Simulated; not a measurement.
# Ag5Ba, HSE06: a self-consistent calculation at fixed positions

Program: an electronic-structure code (development build), plane waves with its own PAW datasets. The cell is a known structure type with other elements put in, then strained and with its atoms displaced. It was generated, and needn't be a real material.

## Input

Lengths are in Å, energies in eV and positions fractional. Keys for the starting density, mixing and convergence are left out.

```yaml
crystal:
  lattice:
    - [2.961098, 5.054098, -0.232042]
    - [-2.856331, 4.993611, -0.060763]
    - [-0.136722, -0.134944, 4.664492]
  atoms:
    - { symbol: Ag, position: [0.32205, 0.326114, 0.012481] }
    - { symbol: Ag, position: [0.676491, 0.651878, 0.006045] }
    - { symbol: Ba, position: [0.980945, 0.002256, 0.001584] }
    - { symbol: Ag, position: [0.491743, 0.492586, 0.500535] }
    - { symbol: Ag, position: [0.511594, 0.98708, 0.506367] }
    - { symbol: Ag, position: [0.992843, 0.50836, 0.490425] }
kpoints:
  mp_grid: { grid: [2, 2, 3], shift: [0, 0, 0] }
magnetization:
  spin_polarized: false
scf:
  occupations: { method: fermi_dirac, width: 0.0157 }
hamiltonian:
  pseudopotentials: { kind: paw }
  xc: hse06
basis:
  ecutwfc: 420
```

## Result

The hybrid ran on the mesh above. Its free energy and density were then corrected to a 4×4×4 mesh, by adding the change that a PBE run showed between the two meshes.

- Free energy: -43924.2626 eV per cell, -7320.7104 eV per atom (its zero depends on the PAW datasets)
- Valence electrons: 105
- k-points at the start of the run: 8
- Spin: not polarised

Electrons near each atom are the smooth valence density's integral over a sphere (radii in Å: Ag 1.40, Ba 1.40). The spheres may overlap, only waves up to 11 Å⁻¹ are summed, and the values aren't ionic charges.

| Atom | Electrons |
|---|---|
| Ag 1 | 18.11 |
| Ag 2 | 18.13 |
| Ba 3 | 7.35 |
| Ag 4 | 18.10 |
| Ag 5 | 18.09 |
| Ag 6 | 18.11 |

Long-wave Fourier components of the smooth valence density, as the integral over the cell of the density times exp(-iG·r), in electrons:

| h k l | d, Å | Re | Im |
|---|---|---|---|
| 1 0 0 | 5.068 | -24.3 | 1.79 |
| 1 1 0 | 5.017 | -27.4 | 0.99 |
| 0 1 0 | 4.988 | -26.8 | 0.16 |
| 0 0 1 | 4.653 | -9.84 | -2.17 |
| 1 0 -1 | 3.571 | 6.61 | 0.35 |
| 1 1 -1 | 3.513 | 3.00 | -3.24 |
| 0 1 1 | 3.439 | 3.21 | -0.13 |
| 0 1 -1 | 3.367 | 4.16 | -4.28 |
| 1 1 1 | 3.318 | 3.56 | -0.84 |
| 1 0 1 | 3.299 | 5.11 | -1.20 |
| 2 1 0 | 2.922 | 15.4 | -0.50 |
| 1 -1 0 | 2.905 | 15.6 | -0.42 |
| 1 2 0 | 2.876 | 15.3 | 0.17 |
| 2 1 -1 | 2.567 | 35.2 | 5.29 |

This state isn't known to be the ground state.
